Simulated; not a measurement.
# SYb, r2SCAN: a self-consistent calculation at fixed positions

Program: an electronic-structure code (development build), plane waves with its own PAW datasets. The cell is a known structure type with other elements put in, at an estimated volume. It was generated, and needn't be a real material.

## Input

Lengths are in Å, energies in eV and positions fractional. Keys for the starting density, mixing and convergence are left out.

```yaml
crystal:
  lattice:
    - [0.0, 2.724653, 2.724653]
    - [2.724653, 0.0, 2.724653]
    - [2.724653, 2.724653, 0.0]
  atoms:
    - { symbol: S, position: [0.5, 0.5, 0.5] }
    - { symbol: Yb, position: [0.0, 0.0, 0.0] }
kpoints:
  mp_grid: { grid: [6, 6, 6], shift: [0.0, 0.0, 0.0] }
magnetization:
  spin_polarized: false
scf:
  occupations: { method: fermi_dirac }
  lower_state_search: standard
hamiltonian:
  pseudopotentials: { kind: paw }
  xc: r2scan
basis:
  ecutwfc: 500
```

## Result

- Free energy: -14716.5721 eV per cell, -7358.2860 eV per atom (its zero depends on the PAW datasets)
- Energy extrapolated to zero smearing: -14716.5450 eV per cell
- Valence electrons: 30
- k-points at the start of the run: 16
- Spin: not polarised

Electrons near each atom are the smooth valence density's integral over a sphere (radii in Å: S 1.32, Yb 1.40). The spheres may overlap, only waves up to 11 Å⁻¹ are summed, and the values aren't ionic charges.

| Atom | Electrons |
|---|---|
| S 1 | 5.57 |
| Yb 2 | 22.20 |

Long-wave Fourier components of the smooth valence density, as its integral over the cell times exp(-iG·r), in electrons:

| h k l | d, Å | Re | Im |
|---|---|---|---|
| 0 0 1 | 3.146 | 14.0 | 0.00 |
| 0 1 0 | 3.146 | 14.0 | 0.00 |
| 1 0 0 | 3.146 | 14.0 | 0.00 |
| 1 1 1 | 3.146 | 14.0 | 0.00 |
| 0 1 1 | 2.725 | 17.8 | 0.00 |
| 1 0 1 | 2.725 | 17.8 | 0.00 |
| 1 1 0 | 2.725 | 17.8 | 0.00 |
| 0 1 -1 | 1.927 | 12.1 | 0.00 |
| 1 0 -1 | 1.927 | 12.1 | 0.00 |
| 1 1 2 | 1.927 | 12.1 | 0.00 |
| 1 2 1 | 1.927 | 12.1 | 0.00 |
| 1 -1 0 | 1.927 | 12.1 | 0.00 |
| 2 1 1 | 1.927 | 12.1 | 0.00 |
| 0 1 2 | 1.643 | 9.18 | 0.00 |

This state isn't known to be the ground state.
